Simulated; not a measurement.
# Gd2I2Cd2Se6, PBE: a self-consistent calculation at fixed positions

Program: an electronic-structure code (development build), plane waves with its own PAW datasets. The cell is a known structure type with other elements put in, then strained and with its atoms displaced. It was generated, and needn't be a real material.

## Input

Lengths are in Å, energies in eV and positions fractional. Keys for the starting density, mixing and convergence are left out.

```yaml
crystal:
  lattice:
    - [4.252185, -0.088256, 0.037013]
    - [2.289388, -8.052916, 0.047919]
    - [-0.096501, 0.041446, -11.094558]
  atoms:
    - { symbol: Gd, position: [0.953027, 0.001235, 0.972041] }
    - { symbol: Gd, position: [0.026738, 0.998144, 0.477751] }
    - { symbol: I, position: [0.72597, 0.536433, 0.753006] }
    - { symbol: I, position: [0.220637, 0.474352, 0.226712] }
    - { symbol: Cd, position: [0.414214, 0.079059, 0.765967] }
    - { symbol: Cd, position: [0.570502, 0.956945, 0.253252] }
    - { symbol: Se, position: [0.410719, 0.246949, 0.968608] }
    - { symbol: Se, position: [0.688851, 0.767609, 0.460558] }
    - { symbol: Se, position: [0.595328, 0.772518, 0.039981] }
    - { symbol: Se, position: [0.444831, 0.250174, 0.535414] }
    - { symbol: Se, position: [0.125407, 0.874298, 0.74093] }
    - { symbol: Se, position: [0.9703, 0.113274, 0.238991] }
kpoints:
  mp_grid: { grid: [5, 3, 2], shift: [0.0, 0.5, 0.5] }
magnetization:
  spin_polarized: false
scf:
  occupations: { method: fermi_dirac }
  lower_state_search: "off"
hamiltonian:
  pseudopotentials: { kind: paw }
  xc: pbe
basis:
  ecutwfc: 420
```

## Result

- Free energy: -83006.5418 eV per cell, -6917.2118 eV per atom (its zero depends on the PAW datasets)
- Energy extrapolated to zero smearing: -83005.6847 eV per cell
- Valence electrons: 206
- k-points at the start of the run: 15
- Spin: not polarised

Electrons near each atom are the smooth valence density's integral over a sphere (radii in Å: Gd 1.40, I 1.40, Cd 1.40, Se 1.40). The spheres may overlap, only waves up to 11 Å⁻¹ are summed, and the values aren't ionic charges.

| Atom | Electrons |
|---|---|
| Gd 1 | 15.90 |
| Gd 2 | 15.85 |
| I 3 | 14.93 |
| I 4 | 14.92 |
| Cd 5 | 18.81 |
| Cd 6 | 18.88 |
| Se 7 | 14.94 |
| Se 8 | 14.91 |
| Se 9 | 14.86 |
| Se 10 | 14.81 |
| Se 11 | 15.03 |
| Se 12 | 15.12 |

Long-wave Fourier components of the smooth valence density, as its integral over the cell times exp(-iG·r), in electrons:

| h k l | d, Å | Re | Im |
|---|---|---|---|
| 0 0 1 | 11.093 | 4.36 | -0.52 |
| 0 1 0 | 8.004 | 62.2 | -2.18 |
| 0 1 -1 | 6.512 | -1.44 | -0.28 |
| 0 1 1 | 6.470 | 0.70 | -5.53 |
| 0 0 2 | 5.546 | -11.7 | 5.58 |
| 0 1 -2 | 4.574 | 5.41 | -12.3 |
| 0 1 2 | 4.544 | 5.31 | 13.3 |
| 1 1 0 | 4.149 | -19.9 | 6.56 |
| 1 0 0 | 4.066 | -18.9 | 1.70 |
| 0 2 0 | 4.002 | 22.6 | -0.50 |
| 1 1 -1 | 3.910 | -13.1 | -8.40 |
| 1 1 1 | 3.863 | 10.4 | 7.21 |
| 1 0 -1 | 3.836 | -12.9 | 4.38 |
| 1 0 1 | 3.799 | 2.57 | -10.1 |

This state isn't known to be the ground state.
